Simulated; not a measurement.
# Li2B2H8, PBEsol: a self-consistent calculation at fixed positions

Program: an electronic-structure code (development build), plane waves with its own PAW datasets. The cell is disordered. It was generated, and needn't be a real material.

## Input

Lengths are in Å, energies in eV and positions fractional. Keys for the starting density, mixing and convergence are left out.

```yaml
crystal:
  lattice:
    - [5.372792, 0.301355, -0.457245]
    - [-0.121547, 4.704338, -0.520285]
    - [-0.220949, -0.413125, 4.663235]
  atoms:
    - { symbol: Li, position: [0.912258, 0.996396, 0.915634] }
    - { symbol: Li, position: [0.221758, 0.274542, 0.520142] }
    - { symbol: B, position: [0.689044, 0.801282, 0.344579] }
    - { symbol: B, position: [0.41981, 0.039106, 0.006318] }
    - { symbol: H, position: [0.588477, 0.334624, 0.858575] }
    - { symbol: H, position: [0.776598, 0.231998, 0.374104] }
    - { symbol: H, position: [0.784626, 0.491743, 0.70937] }
    - { symbol: H, position: [0.600084, 0.665271, 0.91357] }
    - { symbol: H, position: [0.246986, 0.595453, 0.975314] }
    - { symbol: H, position: [0.460659, 0.472383, 0.176721] }
    - { symbol: H, position: [0.897889, 0.457171, 0.215199] }
    - { symbol: H, position: [0.081943, 0.718508, 0.262458] }
kpoints:
  mp_grid: { grid: [4, 4, 4], shift: [0.0, 0.5, 0.5] }
magnetization:
  spin_polarized: false
scf:
  occupations: { method: fermi_dirac }
  lower_state_search: "off"
hamiltonian:
  pseudopotentials: { kind: paw }
  xc: pbesol
basis:
  ecutwfc: 420
```

## Result

- Free energy: -823.4645 eV per cell, -68.6220 eV per atom (its zero depends on the PAW datasets)
- Energy extrapolated to zero smearing: -823.4224 eV per cell
- Valence electrons: 20
- k-points at the start of the run: 32
- Spin: not polarised

Electrons near each atom are the smooth valence density's integral over a sphere (radii in Å: Li 1.40, B 1.15, H 0.66). The spheres may overlap, only waves up to 11 Å⁻¹ are summed, and the values aren't ionic charges.

| Atom | Electrons |
|---|---|
| Li 1 | 2.47 |
| Li 2 | 2.37 |
| B 3 | 2.04 |
| B 4 | 2.07 |
| H 5 | 0.50 |
| H 6 | 0.47 |
| H 7 | 0.48 |
| H 8 | 0.49 |
| H 9 | 0.48 |
| H 10 | 0.49 |
| H 11 | 0.48 |
| H 12 | 0.47 |

Long-wave Fourier components of the smooth valence density, as its integral over the cell times exp(-iG·r), in electrons:

| h k l | d, Å | Re | Im |
|---|---|---|---|
| 1 0 0 | 5.350 | -0.90 | 1.58 |
| 0 1 0 | 4.643 | 0.64 | -0.64 |
| 0 0 1 | 4.556 | 2.33 | -1.28 |
| 1 0 -1 | 3.718 | -1.41 | 0.16 |
| 0 1 -1 | 3.618 | 0.42 | 0.97 |
| 1 1 0 | 3.529 | -1.44 | 0.43 |
| 1 -1 0 | 3.484 | 2.45 | 0.47 |
| 1 0 1 | 3.264 | -0.85 | 0.65 |
| 1 1 -1 | 3.170 | 2.72 | -0.26 |
| 0 1 1 | 2.978 | 2.66 | 2.25 |
| 1 -1 1 | 2.850 | -0.52 | 0.52 |
| 1 -1 -1 | 2.692 | -1.07 | -1.65 |
| 2 0 0 | 2.675 | -1.29 | 0.81 |
| 1 1 1 | 2.521 | 2.99 | 1.73 |

This state isn't known to be the ground state.
